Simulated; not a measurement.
# Cu2ZnSnS4, a composed functional: a self-consistent calculation at fixed positions

Program: an electronic-structure code (development build), plane waves with its own PAW datasets. The cell matches entry 4328658 of the Crystallography Open Database, at 1.005 times its volume per atom.

## Input

Lengths are in Å, energies in eV and positions fractional. Keys for the starting density, mixing and convergence are left out.

```yaml
crystal:
  lattice:
    - [0.0, 5.442653, 0.0]
    - [5.442653, 0.0, 0.0]
    - [2.721327, 2.721327, -5.433239]
  atoms:
    - { symbol: Cu, position: [0.0, 0.0, 0.0] }
    - { symbol: Cu, position: [0.75, 0.25, 0.5] }
    - { symbol: Zn, position: [0.25, 0.75, 0.5] }
    - { symbol: Sn, position: [0.5, 0.5, 0.0] }
    - { symbol: S, position: [0.37161, 0.88441, 0.74358] }
    - { symbol: S, position: [0.11559, 0.11519, 0.25642] }
    - { symbol: S, position: [0.88481, 0.37201, 0.74358] }
    - { symbol: S, position: [0.62799, 0.62839, 0.25642] }
kpoints:
  mp_grid: { grid: [2, 2, 2], shift: [0, 0, 0] }
magnetization:
  spin_polarized: false
scf:
  occupations: { method: fermi_dirac }
hamiltonian:
  pseudopotentials: { kind: paw }
  xc:
    exchange: pbe
    correlation: pbe
    exx: [{ coeff: 0.262, omega: 0.966 }, { coeff: 0.034 }]
basis:
  ecutwfc: 420
```

## Result

The hybrid ran on the mesh above. Its free energy and density were then corrected to a 4×4×4 mesh, by adding the change that a PBE run showed between the two meshes.

- Free energy: -26209.0190 eV per cell, -3276.1274 eV per atom (its zero depends on the PAW datasets)
- Valence electrons: 88
- k-points at the start of the run: 4
- Spin: not polarised

Electrons near each atom are the smooth valence density's integral over a sphere (radii in Å: Cu 1.40, Zn 1.40, Sn 1.40, S 1.32). The spheres may overlap, only waves up to 11 Å⁻¹ are summed, and the values aren't ionic charges.

| Atom | Electrons |
|---|---|
| Cu 1 | 18.66 |
| Cu 2 | 18.69 |
| Zn 3 | 11.47 |
| Sn 4 | 12.36 |
| S 5 | 5.46 |
| S 6 | 5.46 |
| S 7 | 5.46 |
| S 8 | 5.46 |

Long-wave Fourier components of the smooth valence density, as its integral over the cell times exp(-iG·r), in electrons:

| h k l | d, Å | Re | Im |
|---|---|---|---|
| 0 0 1 | 5.433 | 0.14 | 0.00 |
| 0 1 0 | 4.866 | 6.63 | -6.79 |
| 0 1 1 | 4.866 | 6.63 | 6.79 |
| 1 0 0 | 4.866 | 6.63 | 6.79 |
| 1 0 1 | 4.866 | 6.63 | -6.79 |
| 1 -1 0 | 3.849 | 0.16 | 0.00 |
| 1 1 1 | 3.849 | 0.16 | 0.00 |
| 1 1 0 | 3.140 | 46.9 | -11.4 |
| 1 1 2 | 3.140 | 46.9 | 11.4 |
| 1 -1 1 | 3.140 | 46.9 | -11.4 |
| 1 -1 -1 | 3.140 | 46.9 | 11.4 |
| 0 1 2 | 3.015 | 6.32 | -6.26 |
| 0 1 -1 | 3.015 | 6.32 | 6.26 |
| 1 0 2 | 3.015 | 6.32 | 6.26 |

This state isn't known to be the ground state.
